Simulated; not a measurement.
# ReAg2Cl6, a composed functional: a self-consistent calculation at fixed positions

Program: an electronic-structure code (development build), plane waves with its own PAW datasets. The cell is a slab in vacuum. It was generated, and needn't be a real material.

## Input

Lengths are in Å, energies in eV and positions fractional. Keys for the starting density, mixing and convergence are left out.

```yaml
crystal:
  lattice:
    - [6.673453, 0.0, 0.0]
    - [-3.361268, 6.010803, 0.0]
    - [0.0, 0.0, 20.71181279]
  atoms:
    - { symbol: Re, position: [0.336432, 0.66365, 0.49646498] }
    - { symbol: Ag, position: [0.671509, 0.34141, 0.41827549] }
    - { symbol: Ag, position: [0.979492, 0.948815, 0.57010054] }
    - { symbol: Cl, position: [0.074585, 0.356718, 0.42980066] }
    - { symbol: Cl, position: [0.097231, 0.516594, 0.58960618] }
    - { symbol: Cl, position: [0.537444, 0.435942, 0.5348197] }
    - { symbol: Cl, position: [0.597133, 0.970264, 0.55931945] }
    - { symbol: Cl, position: [0.596921, 0.786272, 0.41039382] }
    - { symbol: Cl, position: [0.151404, 0.862554, 0.46245908] }
kpoints:
  mp_grid: { grid: [3, 3, 1], shift: [0.5, 0.0, 0.0] }
magnetization:
  spin_polarized: false
scf:
  occupations: { method: fermi_dirac }
  lower_state_search: "off"
hamiltonian:
  pseudopotentials: { kind: paw }
  xc: { exchange: r2scan, correlation: pbe }
efield:
  axis: 3
  dipole_correction: true
basis:
  ecutwfc: 500
```

## Result

- Free energy: -32591.7372 eV per cell, -3621.3041 eV per atom (its zero depends on the PAW datasets)
- Energy extrapolated to zero smearing: -32591.5830 eV per cell
- Valence electrons: 95
- k-points at the start of the run: 5
- Spin: not polarised

Electrons near each atom are the smooth valence density's integral over a sphere (radii in Å: Re 1.40, Ag 1.40, Cl 1.28). The spheres may overlap, only waves up to 11 Å⁻¹ are summed, and the values aren't ionic charges.

| Atom | Electrons |
|---|---|
| Re 1 | 13.41 |
| Ag 2 | 17.73 |
| Ag 3 | 17.74 |
| Cl 4 | 6.25 |
| Cl 5 | 6.22 |
| Cl 6 | 6.18 |
| Cl 7 | 6.26 |
| Cl 8 | 6.25 |
| Cl 9 | 6.26 |

Long-wave Fourier components of the smooth valence density, as its integral over the cell times exp(-iG·r), in electrons:

| h k l | d, Å | Re | Im |
|---|---|---|---|
| 0 0 1 | 20.712 | -85.9 | -2.08 |
| 0 0 2 | 10.356 | 61.8 | 2.97 |
| 0 0 3 | 6.904 | -30.3 | -2.07 |
| 0 1 0 | 6.011 | -3.77 | 6.95 |
| 1 -1 0 | 5.845 | -2.35 | 2.18 |
| 1 0 0 | 5.825 | 0.36 | 3.60 |
| 0 1 1 | 5.773 | -3.62 | 1.65 |
| 0 1 -1 | 5.773 | 10.3 | -16.4 |
| 1 -1 1 | 5.625 | -1.77 | 5.14 |
| 1 -1 -1 | 5.625 | 5.78 | -9.79 |
| 1 0 1 | 5.607 | 6.07 | 8.32 |
| 1 0 -1 | 5.607 | -5.55 | -11.7 |
| 0 1 2 | 5.199 | 9.65 | -7.42 |
| 0 1 -2 | 5.199 | -14.3 | 24.7 |

This state isn't known to be the ground state.
